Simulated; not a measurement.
# Te6PdK2, PBE: a self-consistent calculation at fixed positions

Program: an electronic-structure code (development build), plane waves with its own PAW datasets. The cell is a known structure type with other elements put in, at an estimated volume. It was generated, and needn't be a real material.

## Input

Lengths are in Å, energies in eV and positions fractional. Keys for the starting density, mixing and convergence are left out.

```yaml
crystal:
  lattice:
    - [0.0, 5.478854, 5.478854]
    - [5.478854, 0.0, 5.478854]
    - [5.478854, 5.478854, 0.0]
  atoms:
    - { symbol: Te, position: [0.79, 0.21, 0.21] }
    - { symbol: Te, position: [0.21, 0.79, 0.21] }
    - { symbol: Te, position: [0.21, 0.79, 0.79] }
    - { symbol: Te, position: [0.79, 0.21, 0.79] }
    - { symbol: Te, position: [0.21, 0.21, 0.79] }
    - { symbol: Te, position: [0.79, 0.79, 0.21] }
    - { symbol: Pd, position: [0.0, 0.0, 0.0] }
    - { symbol: K, position: [0.25, 0.25, 0.25] }
    - { symbol: K, position: [0.75, 0.75, 0.75] }
kpoints:
  mp_grid: { grid: [3, 3, 3], shift: [0.0, 0.0, 0.0] }
magnetization:
  spin_polarized: false
scf:
  occupations: { method: gaussian, width: 0.2081 }
  lower_state_search: "off"
hamiltonian:
  pseudopotentials: { kind: paw }
  xc: pbe
basis:
  ecutwfc: 420
```

## Result

- Free energy: -51924.4210 eV per cell, -5769.3801 eV per atom (its zero depends on the PAW datasets)
- Energy extrapolated to zero smearing: -51924.2984 eV per cell
- Valence electrons: 132
- k-points at the start of the run: 4
- Spin: not polarised

Electrons near each atom are the smooth valence density's integral over a sphere (radii in Å: Te 1.40, Pd 1.40, K 1.40). The spheres may overlap, only waves up to 11 Å⁻¹ are summed, and the values aren't ionic charges.

| Atom | Electrons |
|---|---|
| Te 1 | 14.23 |
| Te 2 | 14.23 |
| Te 3 | 14.23 |
| Te 4 | 14.23 |
| Te 5 | 14.23 |
| Te 6 | 14.23 |
| Pd 7 | 18.99 |
| K 8 | 7.80 |
| K 9 | 7.80 |

Long-wave Fourier components of the smooth valence density, as its integral over the cell times exp(-iG·r), in electrons:

| h k l | d, Å | Re | Im |
|---|---|---|---|
| 0 0 1 | 6.326 | 36.9 | 0.00 |
| 0 1 0 | 6.326 | 36.9 | 0.00 |
| 1 0 0 | 6.326 | 36.9 | 0.00 |
| 1 1 1 | 6.326 | 36.9 | 0.00 |
| 0 1 1 | 5.479 | 31.0 | 0.00 |
| 1 0 1 | 5.479 | 31.0 | 0.00 |
| 1 1 0 | 5.479 | 31.0 | 0.00 |
| 0 1 -1 | 3.874 | 8.65 | 0.00 |
| 1 0 -1 | 3.874 | 8.65 | 0.00 |
| 1 1 2 | 3.874 | 8.65 | 0.00 |
| 1 2 1 | 3.874 | 8.65 | 0.00 |
| 1 -1 0 | 3.874 | 8.65 | 0.00 |
| 2 1 1 | 3.874 | 8.65 | 0.00 |
| 0 1 2 | 3.304 | 8.64 | 0.00 |

This state isn't known to be the ground state.
